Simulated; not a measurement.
# Cu4Se8Sm4, PBE: a self-consistent calculation at fixed positions

Program: an electronic-structure code (development build), plane waves with its own PAW datasets. The cell is a known structure type with other elements put in, then strained and with its atoms displaced. It was generated, and needn't be a real material.

## Input

Lengths are in Å, energies in eV and positions fractional. Keys for the starting density, mixing and convergence are left out.

```yaml
crystal:
  lattice:
    - [6.630087, 0.133518, -0.091654]
    - [0.14664, 7.427798, -0.013399]
    - [-1.110064, -0.033086, 6.759294]
  atoms:
    - { symbol: Cu, position: [0.416856, 0.149574, 0.437975] }
    - { symbol: Cu, position: [0.588171, 0.646163, 0.087425] }
    - { symbol: Cu, position: [0.589492, 0.804766, 0.546943] }
    - { symbol: Cu, position: [0.409099, 0.316698, 0.913417] }
    - { symbol: Se, position: [0.383783, 0.621077, 0.720706] }
    - { symbol: Se, position: [0.584309, 0.088341, 0.765054] }
    - { symbol: Se, position: [0.58162, 0.381745, 0.28912] }
    - { symbol: Se, position: [0.434426, 0.90106, 0.23798] }
    - { symbol: Se, position: [0.020866, 0.207308, 0.487752] }
    - { symbol: Se, position: [0.906301, 0.71322, 0.000742] }
    - { symbol: Se, position: [0.907829, 0.77198, 0.523426] }
    - { symbol: Se, position: [0.0496, 0.280763, 0.979171] }
    - { symbol: Sm, position: [0.783168, 0.03829, 0.21704] }
    - { symbol: Sm, position: [0.217929, 0.522529, 0.278953] }
    - { symbol: Sm, position: [0.190338, 0.929399, 0.821358] }
    - { symbol: Sm, position: [0.840464, 0.409839, 0.68802] }
kpoints:
  mp_grid: { grid: [3, 3, 3], shift: [0.5, 0.5, 0.5] }
magnetization:
  spin_polarized: false
scf:
  occupations: { method: fermi_dirac }
  lower_state_search: "off"
hamiltonian:
  pseudopotentials: { kind: paw }
  xc: pbe
basis:
  ecutwfc: 420
```

## Result

- Free energy: -103228.4909 eV per cell, -6451.7807 eV per atom (its zero depends on the PAW datasets)
- Energy extrapolated to zero smearing: -103226.9458 eV per cell
- Valence electrons: 268
- k-points at the start of the run: 14
- Spin: not polarised

Electrons near each atom are the smooth valence density's integral over a sphere (radii in Å: Cu 1.40, Se 1.40, Sm 1.40). The spheres may overlap, only waves up to 11 Å⁻¹ are summed, and the values aren't ionic charges.

| Atom | Electrons |
|---|---|
| Cu 1 | 18.67 |
| Cu 2 | 18.59 |
| Cu 3 | 18.95 |
| Cu 4 | 18.49 |
| Se 5 | 15.13 |
| Se 6 | 15.20 |
| Se 7 | 15.31 |
| Se 8 | 15.38 |
| Se 9 | 15.34 |
| Se 10 | 15.15 |
| Se 11 | 15.31 |
| Se 12 | 15.34 |
| Sm 13 | 13.90 |
| Sm 14 | 13.79 |
| Sm 15 | 13.76 |
| Sm 16 | 14.02 |

Long-wave Fourier components of the smooth valence density, as its integral over the cell times exp(-iG·r), in electrons:

| h k l | d, Å | Re | Im |
|---|---|---|---|
| 0 1 0 | 7.423 | 1.74 | -1.31 |
| 0 0 1 | 6.743 | -5.71 | -0.46 |
| 1 0 0 | 6.524 | -39.4 | 7.88 |
| 1 0 -1 | 5.163 | -2.30 | -19.0 |
| 0 1 -1 | 4.998 | -22.3 | -0.80 |
| 1 1 0 | 4.997 | -23.5 | -1.79 |
| 0 1 1 | 4.984 | -20.1 | 0.21 |
| 1 -1 0 | 4.809 | 14.6 | 8.92 |
| 1 0 1 | 4.325 | 10.8 | 3.99 |
| 1 1 -1 | 4.306 | 4.82 | 0.41 |
| 1 -1 -1 | 4.175 | 4.68 | 0.94 |
| 1 1 1 | 3.776 | 16.4 | 5.04 |
| 0 2 0 | 3.712 | -35.6 | -1.92 |
| 1 -1 1 | 3.699 | 25.8 | -12.9 |

This state isn't known to be the ground state.
